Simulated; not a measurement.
# Os2P4, BLYP: a self-consistent calculation at fixed positions

Program: an electronic-structure code (development build), plane waves with its own PAW datasets. The cell is a known structure type with other elements put in, at an estimated volume. It was generated, and needn't be a real material.

## Input

Lengths are in Å, energies in eV and positions fractional. Keys for the starting density, mixing and convergence are left out.

```yaml
crystal:
  lattice:
    - [5.221098, 0.0, 0.0]
    - [0.0, 5.972207, 0.0]
    - [0.0, 0.0, 2.906699]
  atoms:
    - { symbol: Os, position: [0.0, 0.0, 0.0] }
    - { symbol: Os, position: [0.5, 0.5, 0.5] }
    - { symbol: P, position: [0.1701, 0.3671, 0.0] }
    - { symbol: P, position: [0.8299, 0.6329, 0.0] }
    - { symbol: P, position: [0.6701, 0.1329, 0.5] }
    - { symbol: P, position: [0.3299, 0.8671, 0.5] }
kpoints:
  mp_grid: { grid: [4, 3, 6], shift: [0.0, 0.5, 0.5] }
magnetization:
  spin_polarized: false
scf:
  occupations: { method: fermi_dirac }
  lower_state_search: "off"
hamiltonian:
  pseudopotentials: { kind: paw }
  xc: blyp
basis:
  ecutwfc: 420
```

## Result

- Free energy: -25860.0334 eV per cell, -4310.0056 eV per atom (its zero depends on the PAW datasets)
- Energy extrapolated to zero smearing: -25860.0323 eV per cell
- Valence electrons: 52
- k-points at the start of the run: 18
- Spin: not polarised

Electrons near each atom are the smooth valence density's integral over a sphere (radii in Å: Os 1.40, P 1.39). The spheres may overlap, only waves up to 11 Å⁻¹ are summed, and the values aren't ionic charges.

| Atom | Electrons |
|---|---|
| Os 1 | 15.32 |
| Os 2 | 15.32 |
| P 3 | 4.95 |
| P 4 | 4.95 |
| P 5 | 4.95 |
| P 6 | 4.95 |

Long-wave Fourier components of the smooth valence density, as its integral over the cell times exp(-iG·r), in electrons:

| h k l | d, Å | Re | Im |
|---|---|---|---|
| 1 1 0 | 3.931 | 19.2 | 0.00 |
| 1 -1 0 | 3.931 | 19.2 | 0.00 |
| 0 2 0 | 2.986 | 17.3 | 0.00 |
| 0 1 1 | 2.614 | 12.2 | 0.00 |
| 0 1 -1 | 2.614 | 12.2 | 0.00 |
| 2 0 0 | 2.611 | 12.8 | 0.00 |
| 1 2 0 | 2.592 | 4.09 | 0.00 |
| 1 -2 0 | 2.592 | -4.09 | 0.00 |
| 1 0 1 | 2.540 | 17.4 | 0.00 |
| 1 0 -1 | 2.540 | 17.4 | 0.00 |
| 2 1 0 | 2.392 | -2.35 | 0.00 |
| 2 -1 0 | 2.392 | 2.35 | 0.00 |
| 1 1 1 | 2.337 | -2.21 | 0.00 |
| 1 1 -1 | 2.337 | -2.21 | 0.00 |

This state isn't known to be the ground state.
